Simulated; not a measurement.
# NiGd3, a composed functional: a self-consistent calculation at fixed positions

Program: an electronic-structure code (development build), plane waves with its own PAW datasets. The cell is a known structure type with other elements put in, at an estimated volume. It was generated, and needn't be a real material.

## Input

Lengths are in Å, energies in eV and positions fractional. Keys for the starting density, mixing and convergence are left out.

```yaml
crystal:
  lattice:
    - [4.59975163, 0.0, 0.0]
    - [0.0, 4.59975163, 0.0]
    - [0.0, 0.0, 4.65944839]
  atoms:
    - { symbol: Ni, position: [0.0, 0.0, 0.0], spin: 2.0 }
    - { symbol: Gd, position: [0.0, 0.5, 0.5], spin: -7.0 }
    - { symbol: Gd, position: [0.5, 0.0, 0.5], spin: 7.0 }
    - { symbol: Gd, position: [0.5, 0.5, 0.0], spin: -7.0 }
kpoints:
  mp_grid: { grid: [2, 2, 2], shift: [0, 0, 0] }
magnetization:
  spin_polarized: true
scf:
  occupations: { method: fermi_dirac }
hamiltonian:
  pseudopotentials: { kind: paw }
  xc:
    exchange: pbe
    correlation: pbe
    exx: [{ coeff: 0.395, omega: 0.777 }, { coeff: 0.113 }]
basis:
  ecutwfc: 420
```

## Result

The hybrid ran on the mesh above. Its free energy and density were then corrected to a 4×4×4 mesh, by adding the change that a PBE run showed between the two meshes.

- Free energy: -33843.6912 eV per cell, -8460.9228 eV per atom (its zero depends on the PAW datasets)
- Valence electrons: 72
- k-points at the start of the run: 8
- Spin: collinear
- Total spin moment of the cell: about -22.6 μB

Electrons near each atom are the smooth valence density's integral over a sphere (radii in Å: Ni 1.38, Gd 1.40). The spheres may overlap, only waves up to 11 Å⁻¹ are summed, and the values aren't ionic charges. The spin moments are the program's own, from other spheres that don't overlap.

| Atom | Electrons | Spin moment, μB |
|---|---|---|
| Ni 1 | 17.23 | 0.98 |
| Gd 2 | 15.85 | -7.67 |
| Gd 3 | 15.85 | -7.65 |
| Gd 4 | 15.87 | -7.68 |

Long-wave Fourier components of the smooth valence density, as its integral over the cell times exp(-iG·r), in electrons:

| h k l | d, Å | Re | Im |
|---|---|---|---|
| 0 0 1 | 4.659 | 1.99 | 0.00 |
| 0 1 0 | 4.600 | 2.05 | 0.00 |
| 1 0 0 | 4.600 | 2.05 | 0.00 |
| 0 1 1 | 3.273 | 3.07 | 0.00 |
| 0 1 -1 | 3.273 | 3.07 | 0.00 |
| 1 0 1 | 3.273 | 3.07 | 0.00 |
| 1 0 -1 | 3.273 | 3.07 | 0.00 |
| 1 1 0 | 3.252 | 3.15 | 0.00 |
| 1 -1 0 | 3.252 | 3.15 | 0.00 |
| 1 1 1 | 2.667 | 40.6 | 0.00 |
| 1 1 -1 | 2.667 | 40.6 | 0.00 |
| 1 -1 1 | 2.667 | 40.6 | 0.00 |
| 1 -1 -1 | 2.667 | 40.6 | 0.00 |
| 0 0 2 | 2.330 | 35.7 | 0.00 |

A later search on this cell and these settings reached a state 1.8 meV per atom lower, so the state above isn't the ground state.
